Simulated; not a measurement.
# Ga2Pt2Mn2, a composed functional: a self-consistent calculation at fixed positions

Program: an electronic-structure code (development build), plane waves with its own PAW datasets. The cell is strained, with displaced atoms. It was generated, and needn't be a real material.

## Input

Lengths are in Å, energies in eV and positions fractional. Keys for the starting density, mixing and convergence are left out.

```yaml
crystal:
  lattice:
    - [4.586639, -0.010493, -0.130785]
    - [-2.302406, 3.807224, 0.112187]
    - [-0.168497, 0.069615, 5.534875]
  atoms:
    - { symbol: Ga, position: [0.308992, 0.651875, 0.760605] }
    - { symbol: Ga, position: [0.656381, 0.317525, 0.24427] }
    - { symbol: Pt, position: [0.303092, 0.637299, 0.241756] }
    - { symbol: Pt, position: [0.695923, 0.339303, 0.74598] }
    - { symbol: Mn, position: [0.924741, 0.951776, 0.002093] }
    - { symbol: Mn, position: [0.972178, 0.962823, 0.503311] }
kpoints:
  mp_grid: { grid: [5, 5, 3], shift: [0.0, 0.0, 0.5] }
magnetization:
  spin_polarized: false
scf:
  occupations: { method: fermi_dirac }
  lower_state_search: "off"
hamiltonian:
  pseudopotentials: { kind: paw }
  xc: { exchange: b88, correlation: pbe }
basis:
  ecutwfc: 420
```

## Result

- Free energy: -40522.8994 eV per cell, -6753.8166 eV per atom (its zero depends on the PAW datasets)
- Energy extrapolated to zero smearing: -40522.6753 eV per cell
- Valence electrons: 92
- k-points at the start of the run: 38
- Spin: not polarised

Electrons near each atom are the smooth valence density's integral over a sphere (radii in Å: Ga 1.40, Pt 1.40, Mn 1.40). The spheres may overlap, only waves up to 11 Å⁻¹ are summed, and the values aren't ionic charges.

| Atom | Electrons |
|---|---|
| Ga 1 | 12.22 |
| Ga 2 | 12.17 |
| Pt 3 | 16.99 |
| Pt 4 | 17.02 |
| Mn 5 | 14.26 |
| Mn 6 | 14.17 |

Long-wave Fourier components of the smooth valence density, as the integral over the cell of the density times exp(-iG·r), in electrons:

| h k l | d, Å | Re | Im |
|---|---|---|---|
| 0 0 1 | 5.527 | 1.59 | 0.09 |
| 1 -1 0 | 3.930 | -2.40 | 2.25 |
| 1 0 0 | 3.917 | 4.18 | 6.48 |
| 0 1 0 | 3.801 | -2.77 | 4.17 |
| 1 -1 -1 | 3.303 | -4.21 | 5.01 |
| 1 0 -1 | 3.254 | 3.75 | 0.05 |
| 0 1 1 | 3.169 | 1.25 | 1.50 |
| 1 0 1 | 3.141 | -6.49 | 3.74 |
| 1 -1 1 | 3.111 | 2.20 | 1.97 |
| 0 1 -1 | 3.096 | -2.92 | 1.74 |
| 0 0 2 | 2.763 | -17.6 | -1.68 |
| 1 -1 -2 | 2.331 | 35.4 | 0.67 |
| 1 0 -2 | 2.299 | 26.9 | 6.30 |
| 2 -1 0 | 2.290 | 45.5 | 6.92 |

This state isn't known to be the ground state. Spin polarisation was switched off, and a magnetic state may lie much lower.
